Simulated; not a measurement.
# Rb4Sb4Mn4, RPBE +U: a self-consistent calculation at fixed positions

Program: an electronic-structure code (development build), plane waves with its own PAW datasets. The cell is a slab in vacuum. It was generated, and needn't be a real material.

## Input

Lengths are in Å, energies in eV and positions fractional. Keys for the starting density, mixing and convergence are left out.

```yaml
crystal:
  lattice:
    - [4.65631, 0.0, 0.0]
    - [-0.039467, -4.70183, 0.0]
    - [0.0, 0.0, 30.7816382]
  atoms:
    - { symbol: Rb, position: [0.508895, 0.067965, 0.27613865] }
    - { symbol: Rb, position: [0.489649, 0.005674, 0.55479614] }
    - { symbol: Rb, position: [0.928541, 0.463035, 0.45064525] }
    - { symbol: Rb, position: [0.060846, 0.478578, 0.72386135] }
    - { symbol: Sb, position: [0.549908, 0.980941, 0.42171307] }
    - { symbol: Sb, position: [0.521441, 0.976634, 0.68255863] }
    - { symbol: Sb, position: [0.937917, 0.508036, 0.31396604] }
    - { symbol: Sb, position: [0.940471, 0.52431, 0.57831755] }
    - { symbol: Mn, position: [0.019151, 0.005262, 0.35886988] }
    - { symbol: Mn, position: [0.92614, 0.011934, 0.62302362] }
    - { symbol: Mn, position: [0.437909, 0.528277, 0.36295091] }
    - { symbol: Mn, position: [0.449883, 0.459641, 0.63775243] }
kpoints:
  mp_grid: { grid: [4, 4, 1], shift: [0.5, 0.0, 0.0] }
magnetization:
  spin_polarized: false
scf:
  occupations: { method: gaussian, width: 0.0734 }
  lower_state_search: "off"
hamiltonian:
  pseudopotentials: { kind: paw }
  xc: rpbe
  hubbard:
    projectors: all-electron-ortho-atomic
    sites: [{ species: Mn, l: d, u_eff: 6.17 }]
efield:
  axis: 3
  dipole_correction: true
basis:
  ecutwfc: 420
```

## Result

- Free energy: -54660.2563 eV per cell, -4555.0214 eV per atom (its zero depends on the PAW datasets)
- Energy extrapolated to zero smearing: -54660.2418 eV per cell
- Valence electrons: 156
- k-points at the start of the run: 8
- Spin: not polarised

Electrons near each atom are the smooth valence density's integral over a sphere (radii in Å: Rb 1.40, Sb 1.40, Mn 1.40). The spheres may overlap, only waves up to 11 Å⁻¹ are summed, and the values aren't ionic charges.

| Atom | Electrons |
|---|---|
| Rb 1 | 7.52 |
| Rb 2 | 7.56 |
| Rb 3 | 7.55 |
| Rb 4 | 7.49 |
| Sb 5 | 13.14 |
| Sb 6 | 13.20 |
| Sb 7 | 13.24 |
| Sb 8 | 13.21 |
| Mn 9 | 14.07 |
| Mn 10 | 14.19 |
| Mn 11 | 14.08 |
| Mn 12 | 14.11 |

Eigenvalues of the Hubbard occupation matrices (for one spin):

- Mn 9 3d: 0.03 0.05 0.89 0.95 0.97
- Mn 10 3d: 0.03 0.07 0.89 0.95 0.97
- Mn 11 3d: 0.04 0.05 0.90 0.95 0.97
- Mn 12 3d: 0.03 0.05 0.93 0.93 0.97

Long-wave Fourier components of the smooth valence density, as the integral over the cell of the density times exp(-iG·r), in electrons:

| h k l | d, Å | Re | Im |
|---|---|---|---|
| 0 0 1 | 30.782 | -97.7 | -0.95 |
| 0 0 2 | 15.391 | -13.5 | -1.19 |
| 0 0 3 | 10.261 | 70.4 | 5.09 |
| 0 0 4 | 7.695 | -50.3 | -6.34 |
| 0 0 5 | 6.156 | 11.9 | 2.56 |
| 0 0 6 | 5.130 | 0.82 | 3.97 |
| 0 1 0 | 4.702 | 0.16 | -1.79 |
| 1 0 0 | 4.656 | -2.00 | 9.88 |
| 0 1 1 | 4.648 | 0.04 | 1.89 |
| 0 1 -1 | 4.648 | -2.41 | -2.14 |
| 1 0 1 | 4.604 | 0.89 | -13.2 |
| 1 0 -1 | 4.604 | 0.67 | -4.21 |
| 0 1 2 | 4.497 | -1.16 | 0.47 |
| 0 1 -2 | 4.497 | 5.88 | 4.09 |

A later search on this cell and these settings reached a state 9.4 meV per atom lower, so the state above isn't the ground state. Spin polarisation was switched off, and a magnetic state may lie much lower.
